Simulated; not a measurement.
# H4Ti2Fe2, PBE: a self-consistent calculation at fixed positions

Program: an electronic-structure code (development build), plane waves with its own PAW datasets. The cell is strained, with displaced atoms. It was generated, and needn't be a real material.

## Input

Lengths are in Å, energies in eV and positions fractional. Keys for the starting density, mixing and convergence are left out.

```yaml
crystal:
  lattice:
    - [4.878135, -0.097645, -0.035854]
    - [-0.694003, 4.704228, 0.079601]
    - [-0.02159, 0.045742, 2.856597]
  atoms:
    - { symbol: H, position: [0.99659, 0.996799, 0.999676] }
    - { symbol: Ti, position: [0.283019, 0.227523, 0.474703] }
    - { symbol: Ti, position: [0.729796, 0.771502, 0.530699] }
    - { symbol: H, position: [0.490569, 0.997434, 0.976949] }
    - { symbol: H, position: [0.98972, 0.497871, 0.504089] }
    - { symbol: H, position: [0.493708, 0.48101, 0.020878] }
    - { symbol: Fe, position: [0.186857, 0.718666, 0.97436] }
    - { symbol: Fe, position: [0.79301, 0.25146, 0.018166] }
kpoints:
  mp_grid: { grid: [4, 4, 6], shift: [0.5, 0.5, 0.0] }
magnetization:
  spin_polarized: false
scf:
  occupations: { method: fermi_dirac }
  lower_state_search: "off"
hamiltonian:
  pseudopotentials: { kind: paw }
  xc: pbe
basis:
  ecutwfc: 420
```

## Result

- Free energy: -14025.5205 eV per cell, -1753.1901 eV per atom (its zero depends on the PAW datasets)
- Energy extrapolated to zero smearing: -14025.4141 eV per cell
- Valence electrons: 60
- k-points at the start of the run: 48
- Spin: not polarised

Electrons near each atom are the smooth valence density's integral over a sphere (radii in Å: H 0.66, Ti 1.40, Fe 1.40). The spheres may overlap, only waves up to 11 Å⁻¹ are summed, and the values aren't ionic charges.

| Atom | Electrons |
|---|---|
| H 1 | 0.74 |
| Ti 2 | 11.02 |
| Ti 3 | 11.04 |
| H 4 | 0.70 |
| H 5 | 0.67 |
| H 6 | 0.68 |
| Fe 7 | 15.97 |
| Fe 8 | 16.02 |

Long-wave Fourier components of the smooth valence density, as its integral over the cell times exp(-iG·r), in electrons:

| h k l | d, Å | Re | Im |
|---|---|---|---|
| 1 0 0 | 4.811 | 5.91 | 0.70 |
| 0 1 0 | 4.688 | -0.17 | -0.35 |
| 1 -1 0 | 3.675 | -8.69 | -0.08 |
| 1 1 0 | 3.110 | 6.00 | 3.98 |
| 0 0 1 | 2.855 | 9.53 | 0.79 |
| 0 1 1 | 2.474 | -7.53 | -0.42 |
| 1 0 -1 | 2.466 | 6.97 | -0.05 |
| 1 0 1 | 2.445 | 7.90 | 0.73 |
| 2 0 0 | 2.406 | -24.6 | -0.83 |
| 0 1 -1 | 2.405 | 2.21 | -0.14 |
| 0 2 0 | 2.344 | -27.7 | -3.43 |
| 2 -1 0 | 2.300 | -15.3 | 0.11 |
| 1 -1 -1 | 2.291 | -27.8 | 1.41 |
| 1 -2 0 | 2.259 | 2.32 | 0.20 |

This state isn't known to be the ground state.
